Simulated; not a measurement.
# WCl6, LDA: a self-consistent calculation at fixed positions

Program: an electronic-structure code (development build), plane waves with its own PAW datasets. The cell is a slab in vacuum. It was generated, and needn't be a real material.

## Input

Lengths are in Å, energies in eV and positions fractional. Keys for the starting density, mixing and convergence are left out.

```yaml
crystal:
  lattice:
    - [5.858371, 0.0, 0.0]
    - [2.67268, 5.991923, 0.0]
    - [0.0, 0.0, 21.36628335]
  atoms:
    - { symbol: W, position: [0.739759, 0.800347, 0.54689543] }
    - { symbol: Cl, position: [0.189671, 0.235093, 0.39782305] }
    - { symbol: Cl, position: [0.751012, 0.102598, 0.49857232] }
    - { symbol: Cl, position: [0.343883, 0.001949, 0.5650193] }
    - { symbol: Cl, position: [0.667893, 0.688942, 0.4586998] }
    - { symbol: Cl, position: [0.70777, 0.49711, 0.60217695] }
    - { symbol: Cl, position: [0.108384, 0.581472, 0.52789273] }
kpoints:
  mp_grid: { grid: [4, 3, 1], shift: [0.5, 0.5, 0.0] }
magnetization:
  spin_polarized: false
scf:
  occupations: { method: fermi_dirac, width: 0.0863 }
  lower_state_search: "off"
hamiltonian:
  pseudopotentials: { kind: paw }
  xc: lda
efield:
  axis: 3
  dipole_correction: true
basis:
  ecutwfc: 420
```

## Result

- Free energy: -16395.8462 eV per cell, -2342.2637 eV per atom (its zero depends on the PAW datasets)
- Energy extrapolated to zero smearing: -16395.7987 eV per cell
- Valence electrons: 56
- k-points at the start of the run: 6
- Spin: not polarised

Electrons near each atom are the smooth valence density's integral over a sphere (radii in Å: W 1.40, Cl 1.28). The spheres may overlap, only waves up to 11 Å⁻¹ are summed, and the values aren't ionic charges.

| Atom | Electrons |
|---|---|
| W 1 | 12.99 |
| Cl 2 | 5.94 |
| Cl 3 | 6.18 |
| Cl 4 | 6.28 |
| Cl 5 | 6.28 |
| Cl 6 | 6.18 |
| Cl 7 | 6.36 |

Long-wave Fourier components of the smooth valence density, as its integral over the cell times exp(-iG·r), in electrons:

| h k l | d, Å | Re | Im |
|---|---|---|---|
| 0 0 1 | 21.366 | -50.9 | 6.00 |
| 0 0 2 | 10.683 | 37.6 | -10.8 |
| 0 0 3 | 7.122 | -21.2 | 13.7 |
| 0 1 0 | 5.992 | 1.44 | 9.38 |
| 0 1 1 | 5.769 | -7.72 | -10.8 |
| 0 1 -1 | 5.769 | 3.68 | -8.83 |
| 1 0 0 | 5.350 | -1.57 | 13.1 |
| 0 0 4 | 5.342 | 7.06 | -14.3 |
| 0 1 2 | 5.226 | 12.8 | 11.3 |
| 0 1 -2 | 5.226 | -6.09 | 9.72 |
| 1 0 1 | 5.190 | -4.38 | -15.0 |
| 1 0 -1 | 5.190 | 7.10 | -10.6 |
| 1 1 0 | 5.173 | -19.1 | -4.67 |
| 1 1 1 | 5.027 | 18.2 | 2.85 |

This state isn't known to be the ground state.
